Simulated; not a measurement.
# Se8Cu2V2K4, a composed functional: a self-consistent calculation at fixed positions

Program: an electronic-structure code (development build), plane waves with its own PAW datasets. The cell is a slab in vacuum. It was generated, and needn't be a real material.

## Input

Lengths are in Å, energies in eV and positions fractional. Keys for the starting density, mixing and convergence are left out.

```yaml
crystal:
  lattice:
    - [13.168203, 0.0, 0.0]
    - [-2.808173, 10.010221, 0.0]
    - [0.0, 0.0, 11.289576]
  atoms:
    - { symbol: Se, position: [0.104434, 0.083591, 0.062042] }
    - { symbol: Se, position: [0.103606, 0.44905, 0.075806] }
    - { symbol: Se, position: [0.343744, 0.724798, 0.046406] }
    - { symbol: Se, position: [0.359244, 0.403607, 0.02339] }
    - { symbol: Se, position: [0.823653, 0.636467, 0.104163] }
    - { symbol: Se, position: [0.824759, 0.271704, 0.096122] }
    - { symbol: Se, position: [0.586969, 0.986538, 0.132887] }
    - { symbol: Se, position: [0.572986, 0.317563, 0.150135] }
    - { symbol: Cu, position: [0.201537, 0.309949, 0.120139] }
    - { symbol: Cu, position: [0.73081, 0.412465, 0.043132] }
    - { symbol: V, position: [0.146887, 0.073566, 0.257779] }
    - { symbol: V, position: [0.6784, 0.186733, 0.185763] }
    - { symbol: K, position: [0.086833, 0.760748, 0.063249] }
    - { symbol: K, position: [0.378694, 0.07539, 0.036537] }
    - { symbol: K, position: [0.847547, 0.965772, 0.108232] }
    - { symbol: K, position: [0.553951, 0.648639, 0.125949] }
kpoints:
  mp_grid: { grid: [2, 2, 1], shift: [0.5, 0.5, 0.0] }
magnetization:
  spin_polarized: false
scf:
  occupations: { method: gaussian, width: 0.1861 }
  lower_state_search: "off"
hamiltonian:
  pseudopotentials: { kind: paw }
  xc: { exchange: r2scan, correlation: pbe }
basis:
  ecutwfc: 500
```

## Result

- Free energy: -69084.9467 eV per cell, -4317.8092 eV per atom (its zero depends on the PAW datasets)
- Energy extrapolated to zero smearing: -69084.8211 eV per cell
- Valence electrons: 228
- k-points at the start of the run: 2
- Spin: not polarised

Electrons near each atom are the smooth valence density's integral over a sphere (radii in Å: Se 1.40, Cu 1.40, V 1.40, K 1.40). The spheres may overlap, only waves up to 11 Å⁻¹ are summed, and the values aren't ionic charges.

| Atom | Electrons |
|---|---|
| Se 1 | 15.12 |
| Se 2 | 14.85 |
| Se 3 | 14.72 |
| Se 4 | 14.83 |
| Se 5 | 14.94 |
| Se 6 | 15.31 |
| Se 7 | 15.15 |
| Se 8 | 15.16 |
| Cu 9 | 18.59 |
| Cu 10 | 18.58 |
| V 11 | 11.78 |
| V 12 | 12.62 |
| K 13 | 7.81 |
| K 14 | 7.81 |
| K 15 | 7.82 |
| K 16 | 7.82 |

Long-wave Fourier components of the smooth valence density, as its integral over the cell times exp(-iG·r), in electrons:

| h k l | d, Å | Re | Im |
|---|---|---|---|
| 1 0 0 | 12.679 | -3.66 | 0.33 |
| 0 0 1 | 11.290 | 168 | -120 |
| 0 1 0 | 10.010 | -16.0 | -52.8 |
| 1 -1 0 | 9.150 | 0.10 | -5.94 |
| 1 0 1 | 8.431 | 7.78 | -0.35 |
| 1 0 -1 | 8.431 | -13.6 | -4.05 |
| 0 1 1 | 7.490 | -61.4 | -35.8 |
| 0 1 -1 | 7.490 | 8.52 | -27.4 |
| 1 -1 1 | 7.109 | -7.62 | -1.08 |
| 1 -1 -1 | 7.109 | -1.09 | -0.43 |
| 1 1 0 | 6.992 | 7.36 | -7.94 |
| 2 0 0 | 6.339 | -37.4 | -32.1 |
| 2 -1 0 | 6.160 | 57.8 | -45.1 |
| 1 1 1 | 5.944 | 2.41 | -4.90 |

This state isn't known to be the ground state.
